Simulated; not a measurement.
# Ru4Zr2, PBE: a self-consistent calculation at fixed positions

Program: an electronic-structure code (development build), plane waves with its own PAW datasets. The cell is a known structure type with other elements put in, at an estimated volume. It was generated, and needn't be a real material.

## Input

Lengths are in Å, energies in eV and positions fractional. Keys for the starting density, mixing and convergence are left out.

```yaml
crystal:
  lattice:
    - [0.0, 3.507732, 3.507732]
    - [3.507732, 0.0, 3.507732]
    - [3.507732, 3.507732, 0.0]
  atoms:
    - { symbol: Ru, position: [0.625, 0.625, 0.625] }
    - { symbol: Ru, position: [0.125, 0.625, 0.625] }
    - { symbol: Ru, position: [0.625, 0.625, 0.125] }
    - { symbol: Ru, position: [0.625, 0.125, 0.625] }
    - { symbol: Zr, position: [0.0, 0.0, 0.0] }
    - { symbol: Zr, position: [0.25, 0.25, 0.25] }
kpoints:
  mp_grid: { grid: [5, 5, 5], shift: [0.0, 0.0, 0.0] }
magnetization:
  spin_polarized: false
scf:
  occupations: { method: gaussian, width: 0.1637 }
  lower_state_search: "off"
hamiltonian:
  pseudopotentials: { kind: paw }
  xc: pbe
basis:
  ecutwfc: 420
```

## Result

- Free energy: -31882.9496 eV per cell, -5313.8249 eV per atom (its zero depends on the PAW datasets)
- Energy extrapolated to zero smearing: -31882.9015 eV per cell
- Valence electrons: 88
- k-points at the start of the run: 10
- Spin: not polarised

Electrons near each atom are the smooth valence density's integral over a sphere (radii in Å: Ru 1.40, Zr 1.40). The spheres may overlap, only waves up to 11 Å⁻¹ are summed, and the values aren't ionic charges.

| Atom | Electrons |
|---|---|
| Ru 1 | 15.86 |
| Ru 2 | 15.86 |
| Ru 3 | 15.86 |
| Ru 4 | 15.86 |
| Zr 5 | 10.34 |
| Zr 6 | 10.34 |

Long-wave Fourier components of the smooth valence density, as the integral over the cell of the density times exp(-iG·r), in electrons:

| h k l | d, Å | Re | Im |
|---|---|---|---|
| 0 0 1 | 4.050 | -9.02 | 9.02 |
| 0 1 0 | 4.050 | -9.02 | 9.02 |
| 1 0 0 | 4.050 | -9.02 | 9.02 |
| 1 1 1 | 4.050 | -9.02 | -9.02 |
| 0 1 -1 | 2.480 | 9.10 | 0.00 |
| 1 0 -1 | 2.480 | 9.10 | 0.00 |
| 1 1 2 | 2.480 | 9.10 | 0.00 |
| 1 2 1 | 2.480 | 9.10 | 0.00 |
| 1 -1 0 | 2.480 | 9.10 | 0.00 |
| 2 1 1 | 2.480 | 9.10 | 0.00 |
| 0 1 2 | 2.115 | 12.4 | 12.4 |
| 0 2 1 | 2.115 | 12.4 | 12.4 |
| 1 0 2 | 2.115 | 12.4 | 12.4 |
| 1 1 -1 | 2.115 | 12.4 | -12.4 |

This state isn't known to be the ground state.
